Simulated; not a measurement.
# C2NPH3, PBE: a self-consistent calculation at fixed positions

Program: an electronic-structure code (development build), plane waves with its own PAW datasets. The system is an isolated atom, molecule or cluster in a periodic box.

## Input

Lengths are in Å, energies in eV and positions fractional. Keys for the starting density, mixing and convergence are left out.

```yaml
crystal:
  lattice:
    - [13.158458, 0.0, 0.0]
    - [0.0, 12.009441, 0.0]
    - [0.0, 0.0, 12.837896]
  atoms:
    - { symbol: C, position: [0.49910154, 0.599436236, 0.576236547], spin: 1.0 }
    - { symbol: "N", position: [0.597660946, 0.547382707, 0.599131094] }
    - { symbol: C, position: [0.438358263, 0.550343634, 0.505268848] }
    - { symbol: P, position: [0.366816332, 0.496329945, 0.419285174] }
    - { symbol: H, position: [0.633183668, 0.53345513, 0.526729187] }
    - { symbol: H, position: [0.582483338, 0.470641741, 0.631566119] }
    - { symbol: H, position: [0.395390027, 0.400563764, 0.368433881] }
kpoints:
  mp_grid: { grid: [1, 1, 1], shift: [0.0, 0.0, 0.0] }
magnetization:
  spin_polarized: true
scf:
  occupations: { method: fermi_dirac }
hamiltonian:
  pseudopotentials: { kind: paw }
  xc: pbe
basis:
  ecutwfc: 420
```

## Result

- Free energy: -1683.3692 eV per cell, -240.4813 eV per atom (its zero depends on the PAW datasets)
- Energy extrapolated to zero smearing: -1683.3631 eV per cell
- Valence electrons: 21
- k-points at the start of the run: 1
- Spin: collinear
- Total spin moment of the cell: about 1.0 μB

Electrons near each atom are the smooth valence density's integral over a sphere (radii in Å: C 1.06, N 1.02, P 1.39, H 0.66). The spheres may overlap, only waves up to 11 Å⁻¹ are summed, and the values aren't ionic charges. The spin moments are the program's own, from other spheres that don't overlap.

| Atom | Electrons | Spin moment, μB |
|---|---|---|
| C 1 | 4.22 | 0.26 |
| N 2 | 5.36 | 0.00 |
| C 3 | 4.34 | -0.10 |
| P 4 | 5.24 | 0.05 |
| H 5 | 0.89 | 0.01 |
| H 6 | 0.93 | 0.01 |
| H 7 | 0.74 | -0.03 |

Long-wave Fourier components of the smooth valence density, as its integral over the cell times exp(-iG·r), in electrons:

| h k l | d, Å | Re | Im |
|---|---|---|---|
| 1 0 0 | 13.159 | -16.8 | -1.61 |
| 0 0 1 | 12.838 | -17.7 | 2.75 |
| 0 1 0 | 12.009 | -18.8 | 4.47 |
| 1 0 1 | 9.189 | 10.2 | -1.34 |
| 1 0 -1 | 9.189 | 18.3 | 4.45 |
| 1 1 0 | 8.870 | 14.1 | -2.64 |
| 1 -1 0 | 8.870 | 15.8 | 5.44 |
| 0 1 1 | 8.770 | 13.5 | -6.32 |
| 0 1 -1 | 8.770 | 18.1 | -1.61 |
| 1 1 1 | 7.298 | -6.35 | 4.48 |
| 1 1 -1 | 7.298 | -17.8 | -0.04 |
| 1 -1 1 | 7.298 | -11.4 | -2.24 |
| 1 -1 -1 | 7.298 | -15.0 | -7.69 |
| 2 0 0 | 6.579 | 7.71 | 1.40 |

This state isn't known to be the ground state.
